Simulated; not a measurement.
# O6ZrV, r2SCAN: a self-consistent calculation at fixed positions

Program: an electronic-structure code (development build), plane waves with its own PAW datasets. The cell is a known structure type with other elements put in, at an estimated volume. It was generated, and needn't be a real material.

## Input

Lengths are in Å, energies in eV and positions fractional. Keys for the starting density, mixing and convergence are left out.

```yaml
crystal:
  lattice:
    - [0.0, 3.825953, 3.825953]
    - [3.825953, 0.0, 3.825953]
    - [3.825953, 3.825953, 0.0]
  atoms:
    - { symbol: O, position: [0.24575, 0.75425, 0.24575] }
    - { symbol: O, position: [0.24575, 0.75425, 0.75425] }
    - { symbol: O, position: [0.75425, 0.24575, 0.75425] }
    - { symbol: O, position: [0.75425, 0.24575, 0.24575] }
    - { symbol: O, position: [0.24575, 0.24575, 0.75425] }
    - { symbol: O, position: [0.75425, 0.75425, 0.24575] }
    - { symbol: Zr, position: [0.0, 0.0, 0.0] }
    - { symbol: V, position: [0.5, 0.5, 0.5] }
kpoints:
  mp_grid: { grid: [4, 4, 4], shift: [0.0, 0.0, 0.0] }
magnetization:
  spin_polarized: false
scf:
  occupations: { method: fermi_dirac }
  lower_state_search: "off"
hamiltonian:
  pseudopotentials: { kind: paw }
  xc: r2scan
basis:
  ecutwfc: 500
```

## Result

- Free energy: -10519.2359 eV per cell, -1314.9045 eV per atom (its zero depends on the PAW datasets)
- Energy extrapolated to zero smearing: -10519.1251 eV per cell
- Valence electrons: 61
- k-points at the start of the run: 8
- Spin: not polarised

Electrons near each atom are the smooth valence density's integral over a sphere (radii in Å: O 0.95, Zr 1.40, V 1.40). The spheres may overlap, only waves up to 11 Å⁻¹ are summed, and the values aren't ionic charges.

| Atom | Electrons |
|---|---|
| O 1 | 5.64 |
| O 2 | 5.64 |
| O 3 | 5.64 |
| O 4 | 5.64 |
| O 5 | 5.64 |
| O 6 | 5.64 |
| Zr 7 | 12.03 |
| V 8 | 12.98 |

Long-wave Fourier components of the smooth valence density, as its integral over the cell times exp(-iG·r), in electrons:

| h k l | d, Å | Re | Im |
|---|---|---|---|
| 0 0 1 | 4.418 | -0.91 | 0.00 |
| 0 1 0 | 4.418 | -0.91 | 0.00 |
| 1 0 0 | 4.418 | -0.91 | 0.00 |
| 1 1 1 | 4.418 | -0.91 | 0.00 |
| 0 1 1 | 3.826 | 26.7 | 0.00 |
| 1 0 1 | 3.826 | 26.7 | 0.00 |
| 1 1 0 | 3.826 | 26.7 | 0.00 |
| 0 1 -1 | 2.705 | 4.51 | 0.00 |
| 1 0 -1 | 2.705 | 4.51 | 0.00 |
| 1 1 2 | 2.705 | 4.51 | 0.00 |
| 1 2 1 | 2.705 | 4.51 | 0.00 |
| 1 -1 0 | 2.705 | 4.51 | 0.00 |
| 2 1 1 | 2.705 | 4.51 | 0.00 |
| 0 1 2 | 2.307 | -2.47 | 0.00 |

This state isn't known to be the ground state.
